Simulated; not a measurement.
# Co2N2Sb, r2SCAN: a self-consistent calculation at fixed positions

Program: an electronic-structure code (development build), plane waves with its own PAW datasets. The cell is a known structure type with other elements put in, then strained and with its atoms displaced. It was generated, and needn't be a real material.

## Input

Lengths are in Å, energies in eV and positions fractional. Keys for the starting density, mixing and convergence are left out.

```yaml
crystal:
  lattice:
    - [0.01037, 3.500553, 0.014929]
    - [3.48377, 0.01037, -0.017082]
    - [1.774101, 1.731837, -5.45261]
  atoms:
    - { symbol: Co, position: [0.374377, 0.334186, 0.299501] }
    - { symbol: Co, position: [0.662327, 0.659447, 0.687887] }
    - { symbol: "N", position: [0.736221, 0.234173, 0.476912] }
    - { symbol: "N", position: [0.299379, 0.733586, 0.479176] }
    - { symbol: Sb, position: [0.947948, 0.98569, 0.003366] }
kpoints:
  mp_grid: { grid: [5, 5, 4], shift: [0.0, 0.5, 0.5] }
magnetization:
  spin_polarized: false
scf:
  occupations: { method: fermi_dirac, width: 0.0212 }
  lower_state_search: "off"
hamiltonian:
  pseudopotentials: { kind: paw }
  xc: r2scan
basis:
  ecutwfc: 500
```

## Result

- Free energy: -17526.9399 eV per cell, -3505.3880 eV per atom (its zero depends on the PAW datasets)
- Energy extrapolated to zero smearing: -17526.9366 eV per cell
- Valence electrons: 59
- k-points at the start of the run: 50
- Spin: not polarised

Electrons near each atom are the smooth valence density's integral over a sphere (radii in Å: Co 1.39, N 1.02, Sb 1.40). The spheres may overlap, only waves up to 11 Å⁻¹ are summed, and the values aren't ionic charges.

| Atom | Electrons |
|---|---|
| Co 1 | 17.17 |
| Co 2 | 16.75 |
| N 3 | 4.70 |
| N 4 | 4.67 |
| Sb 5 | 12.98 |

Long-wave Fourier components of the smooth valence density, as its integral over the cell times exp(-iG·r), in electrons:

| h k l | d, Å | Re | Im |
|---|---|---|---|
| 0 0 1 | 5.451 | -6.91 | -1.88 |
| 1 0 0 | 3.341 | -8.53 | 5.14 |
| 0 1 1 | 3.328 | -6.85 | -0.31 |
| 1 0 1 | 3.325 | -3.26 | 4.00 |
| 0 1 0 | 3.309 | -4.23 | 0.59 |
| 0 0 2 | 2.726 | -4.09 | -0.14 |
| 1 0 -1 | 2.532 | 29.5 | -1.03 |
| 0 1 2 | 2.527 | 29.1 | 2.52 |
| 1 0 2 | 2.510 | 28.3 | 1.10 |
| 0 1 -1 | 2.502 | 29.7 | 0.38 |
| 1 1 1 | 2.477 | 23.9 | 0.84 |
| 1 -1 0 | 2.462 | 23.9 | -0.18 |
| 1 1 2 | 2.256 | 3.61 | 3.77 |
| 1 -1 -1 | 2.255 | 6.23 | 0.90 |

This state isn't known to be the ground state.
